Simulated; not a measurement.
# K2H8As2, r2SCAN: a self-consistent calculation at fixed positions

Program: an electronic-structure code (development build), plane waves with its own PAW datasets. The cell is a known structure type with other elements put in, then strained and with its atoms displaced. It was generated, and needn't be a real material.

## Input

Lengths are in Å, energies in eV and positions fractional. Keys for the starting density, mixing and convergence are left out.

```yaml
crystal:
  lattice:
    - [5.044275, 0.06822, -0.048913]
    - [0.06822, 5.010183, -0.048498]
    - [-0.06862, -0.068038, 7.056987]
  atoms:
    - { symbol: K, position: [0.744711, 0.236171, 0.246434] }
    - { symbol: K, position: [0.248393, 0.750623, 0.748448] }
    - { symbol: H, position: [0.252058, 0.539238, 0.142376] }
    - { symbol: H, position: [0.95579, 0.254858, 0.643169] }
    - { symbol: H, position: [0.249412, 0.950705, 0.135438] }
    - { symbol: H, position: [0.535772, 0.250515, 0.640556] }
    - { symbol: H, position: [0.751267, 0.453391, 0.858152] }
    - { symbol: H, position: [0.467649, 0.751168, 0.355298] }
    - { symbol: H, position: [0.745494, 0.039884, 0.859146] }
    - { symbol: H, position: [0.042492, 0.754992, 0.355819] }
    - { symbol: As, position: [0.754437, 0.243727, 0.748999] }
    - { symbol: As, position: [0.254752, 0.759749, 0.246719] }
kpoints:
  mp_grid: { grid: [4, 4, 3], shift: [0.0, 0.0, 0.5] }
magnetization:
  spin_polarized: false
scf:
  occupations: { method: fermi_dirac }
  lower_state_search: "off"
hamiltonian:
  pseudopotentials: { kind: paw }
  xc: r2scan
basis:
  ecutwfc: 500
```

## Result

- Free energy: -12929.1401 eV per cell, -1077.4283 eV per atom (its zero depends on the PAW datasets)
- Energy extrapolated to zero smearing: -12929.0765 eV per cell
- Valence electrons: 56
- k-points at the start of the run: 26
- Spin: not polarised

Electrons near each atom are the smooth valence density's integral over a sphere (radii in Å: K 1.40, H 0.66, As 1.40). The spheres may overlap, only waves up to 11 Å⁻¹ are summed, and the values aren't ionic charges.

| Atom | Electrons |
|---|---|
| K 1 | 7.85 |
| K 2 | 7.85 |
| H 3 | 0.87 |
| H 4 | 0.91 |
| H 5 | 0.95 |
| H 6 | 0.85 |
| H 7 | 0.90 |
| H 8 | 0.87 |
| H 9 | 0.88 |
| H 10 | 0.85 |
| As 11 | 15.59 |
| As 12 | 15.58 |

Long-wave Fourier components of the smooth valence density, as its integral over the cell times exp(-iG·r), in electrons:

| h k l | d, Å | Re | Im |
|---|---|---|---|
| 0 0 1 | 7.055 | 0.34 | 0.00 |
| 1 0 0 | 5.042 | -0.23 | 0.03 |
| 0 1 0 | 5.008 | 1.89 | 0.03 |
| 1 0 -1 | 4.140 | 14.0 | -1.12 |
| 0 1 -1 | 4.121 | -14.1 | 0.94 |
| 1 0 1 | 4.066 | -14.0 | 0.80 |
| 0 1 1 | 4.048 | 14.2 | -0.64 |
| 1 1 0 | 3.602 | 34.9 | -0.16 |
| 0 0 2 | 3.527 | -34.3 | -0.97 |
| 1 -1 0 | 3.506 | -34.5 | 0.62 |
| 1 1 -1 | 3.244 | 0.75 | -0.08 |
| 1 1 1 | 3.173 | -0.17 | 0.01 |
| 1 -1 1 | 3.140 | -0.94 | 0.00 |
| 1 -1 -1 | 3.140 | 0.34 | 0.12 |

This state isn't known to be the ground state.
